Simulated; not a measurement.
# Se4Cm2, PBE: a self-consistent calculation at fixed positions

Program: an electronic-structure code (development build), plane waves with its own PAW datasets. The cell is strained, with displaced atoms. It was generated, and needn't be a real material.

## Input

Lengths are in Å, energies in eV and positions fractional. Keys for the starting density, mixing and convergence are left out.

```yaml
crystal:
  lattice:
    - [4.076834, -0.064365, -0.027354]
    - [-0.064365, 4.255732, -0.089365]
    - [-0.05589, -0.182592, 8.177791]
  atoms:
    - { symbol: Se, position: [0.021619, 0.021043, 0.969418] }
    - { symbol: Se, position: [0.483287, 0.436991, 0.03622] }
    - { symbol: Se, position: [0.488078, 0.022866, 0.616982] }
    - { symbol: Se, position: [0.019971, 0.497629, 0.363953] }
    - { symbol: Cm, position: [0.483014, 0.935315, 0.273782], spin: 7.0 }
    - { symbol: Cm, position: [0.991569, 0.520488, 0.727132], spin: -7.0 }
kpoints:
  mp_grid: { grid: [5, 4, 3], shift: [0.0, 0.5, 0.5] }
magnetization:
  spin_polarized: true
scf:
  occupations: { method: gaussian, width: 0.0315 }
hamiltonian:
  pseudopotentials: { kind: paw }
  xc: pbe
basis:
  ecutwfc: 420
```

## Result

- Free energy: -54272.7458 eV per cell, -9045.4576 eV per atom (its zero depends on the PAW datasets)
- Energy extrapolated to zero smearing: -54272.7458 eV per cell
- Valence electrons: 100
- k-points at the start of the run: 30
- Spin: collinear
- Total spin moment of the cell: about 0.0 μB

Electrons near each atom are the smooth valence density's integral over a sphere (radii in Å: Se 1.40, Cm 1.40). The spheres may overlap, only waves up to 11 Å⁻¹ are summed, and the values aren't ionic charges. The spin moments are the program's own, from other spheres that don't overlap.

| Atom | Electrons | Spin moment, μB |
|---|---|---|
| Se 1 | 15.02 | 0.00 |
| Se 2 | 15.03 | 0.00 |
| Se 3 | 15.12 | 0.01 |
| Se 4 | 15.14 | 0.00 |
| Cm 5 | 15.41 | 6.52 |
| Cm 6 | 15.33 | -6.60 |

Long-wave Fourier components of the smooth valence density, as its integral over the cell times exp(-iG·r), in electrons:

| h k l | d, Å | Re | Im |
|---|---|---|---|
| 0 0 1 | 8.171 | 3.60 | -1.79 |
| 0 1 0 | 4.251 | -0.14 | -2.11 |
| 0 0 2 | 4.086 | -0.74 | -0.73 |
| 1 0 0 | 4.075 | -0.07 | -6.30 |
| 0 1 -1 | 3.841 | -3.44 | -6.15 |
| 0 1 1 | 3.706 | 3.36 | -4.96 |
| 1 0 -1 | 3.668 | 3.52 | -11.2 |
| 1 0 1 | 3.626 | -1.12 | 9.00 |
| 0 1 -2 | 3.012 | 7.78 | -2.09 |
| 1 -1 0 | 2.989 | -18.8 | -2.90 |
| 1 0 -2 | 2.906 | -3.36 | -26.1 |
| 1 1 0 | 2.897 | -18.8 | 0.40 |
| 0 1 2 | 2.884 | 0.76 | -17.4 |
| 1 0 2 | 2.865 | -1.31 | 22.5 |

This state isn't known to be the ground state. An open f shell has many self-consistent states, and a run often ends in a higher one.
